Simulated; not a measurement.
# Cu3SbS4, r2SCAN +U: a self-consistent calculation at fixed positions

Program: an electronic-structure code (development build), plane waves with its own PAW datasets. The cell matches entry 9011133 of the Crystallography Open Database, at 1.000 times its volume per atom.

## Input

Lengths are in Å, energies in eV and positions fractional. Keys for the starting density, mixing and convergence are left out.

```yaml
crystal:
  lattice:
    - [-2.69246131, 2.69246131, 5.37692273]
    - [2.69246131, -2.69246131, 5.37692273]
    - [2.69246131, 2.69246131, -5.37692273]
  atoms:
    - { symbol: Cu, position: [0.5, 0.5, 0.0] }
    - { symbol: Cu, position: [0.75, 0.25, 0.5] }
    - { symbol: Cu, position: [0.25, 0.75, 0.5] }
    - { symbol: Sb, position: [0.0, 0.0, 0.0] }
    - { symbol: S, position: [0.387, 0.387, 0.51] }
    - { symbol: S, position: [0.613, 0.123, 0.0] }
    - { symbol: S, position: [0.877, 0.877, 0.49] }
    - { symbol: S, position: [0.123, 0.613, 0.0] }
kpoints:
  mp_grid: { grid: [4, 4, 5], shift: [0.5, 0.5, 0.5] }
magnetization:
  spin_polarized: true
scf:
  occupations: { method: fermi_dirac }
hamiltonian:
  pseudopotentials: { kind: paw }
  xc: r2scan
  hubbard:
    projectors: all-electron-ortho-atomic
    sites: [{ species: Cu, l: d, u_eff: 1.72 }]
basis:
  ecutwfc: 500
```

## Result

- Free energy: -30018.0379 eV per cell, -3752.2547 eV per atom (its zero depends on the PAW datasets)
- Energy extrapolated to zero smearing: -30018.0312 eV per cell
- Valence electrons: 96
- k-points at the start of the run: 26
- Spin: collinear, with every site's spin moment under 0.01 μB

Electrons near each atom are the smooth valence density's integral over a sphere (radii in Å: Cu 1.40, Sb 1.40, S 1.32). The spheres may overlap, only waves up to 11 Å⁻¹ are summed, and the values aren't ionic charges.

| Atom | Electrons |
|---|---|
| Cu 1 | 18.69 |
| Cu 2 | 18.84 |
| Cu 3 | 18.84 |
| Sb 4 | 13.23 |
| S 5 | 5.47 |
| S 6 | 5.47 |
| S 7 | 5.47 |
| S 8 | 5.47 |

Long-wave Fourier components of the smooth valence density, as its integral over the cell times exp(-iG·r), in electrons:

| h k l | d, Å | Re | Im |
|---|---|---|---|
| 1 1 -1 | 5.377 | -6.74 | 0.00 |
| 0 1 0 | 4.815 | -5.69 | 0.00 |
| 0 1 -1 | 4.815 | -5.69 | 0.00 |
| 1 0 0 | 4.815 | -5.69 | 0.00 |
| 1 0 -1 | 4.815 | -5.69 | 0.00 |
| 0 0 1 | 3.808 | -5.72 | 0.00 |
| 1 -1 0 | 3.808 | -5.72 | 0.00 |
| 0 2 -1 | 3.107 | 53.5 | -11.0 |
| 1 1 0 | 3.107 | 53.5 | 11.0 |
| 1 1 -2 | 3.107 | 53.5 | 11.0 |
| 2 0 -1 | 3.107 | 53.5 | -11.0 |
| 1 2 -2 | 2.984 | -5.70 | 0.00 |
| 1 2 -1 | 2.984 | -5.70 | 0.00 |
| 2 1 -2 | 2.984 | -5.70 | 0.00 |

This state isn't known to be the ground state.
